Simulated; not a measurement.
# Hg, a composed functional: a self-consistent calculation at fixed positions

Program: an electronic-structure code (development build), plane waves with its own PAW datasets. The cell is a known structure type with other elements put in, then strained and with its atoms displaced. It was generated, and needn't be a real material.

## Input

Lengths are in Å, energies in eV and positions fractional. Keys for the starting density, mixing and convergence are left out.

```yaml
crystal:
  lattice:
    - [-1.784943, 1.792155, 1.814177]
    - [1.796785, -1.856032, 1.889896]
    - [1.83779, 1.90888, -1.878055]
  atoms:
    - { symbol: Hg, position: [0.028035, 0.041227, 0.060524] }
kpoints:
  mp_grid: { grid: [7, 7, 7], shift: [0.5, 0.5, 0.5] }
magnetization:
  spin_polarized: false
scf:
  occupations: { method: cold, width: 0.0326 }
  lower_state_search: "off"
hamiltonian:
  pseudopotentials: { kind: paw }
  xc: { exchange: r2scan, correlation: pbe }
basis:
  ecutwfc: 500
```

## Result

- Free energy: -13826.0044 eV per cell, -13826.0044 eV per atom (its zero depends on the PAW datasets)
- Energy extrapolated to zero smearing: -13826.0044 eV per cell
- Valence electrons: 20
- k-points at the start of the run: 172
- Spin: not polarised

Electrons near each atom are the smooth valence density's integral over a sphere (radii in Å: Hg 1.40). The spheres may overlap, only waves up to 11 Å⁻¹ are summed, and the values aren't ionic charges.

| Atom | Electrons |
|---|---|
| Hg 1 | 18.54 |

Long-wave Fourier components of the smooth valence density, as its integral over the cell times exp(-iG·r), in electrons:

| h k l | d, Å | Re | Im |
|---|---|---|---|
| 0 1 -1 | 2.663 | 11.2 | 1.36 |
| 0 0 1 | 2.630 | 10.3 | -4.12 |
| 0 1 0 | 2.603 | 10.6 | -2.81 |
| 1 0 -1 | 2.584 | 10.7 | 2.21 |
| 1 0 0 | 2.572 | 10.7 | -1.90 |
| 1 -1 0 | 2.555 | 10.7 | 0.89 |
| 1 1 -1 | 1.851 | 6.83 | -0.38 |
| 1 -1 1 | 1.849 | 6.52 | -2.00 |
| 1 -1 -1 | 1.817 | 5.91 | 2.95 |
| 0 1 -2 | 1.537 | 4.03 | 2.21 |
| 1 1 -2 | 1.528 | 4.29 | 1.45 |
| 0 2 -1 | 1.520 | 4.43 | -0.61 |
| 1 0 -2 | 1.512 | 3.68 | 2.43 |
| 1 -2 1 | 1.510 | 4.39 | -0.17 |

This state isn't known to be the ground state.
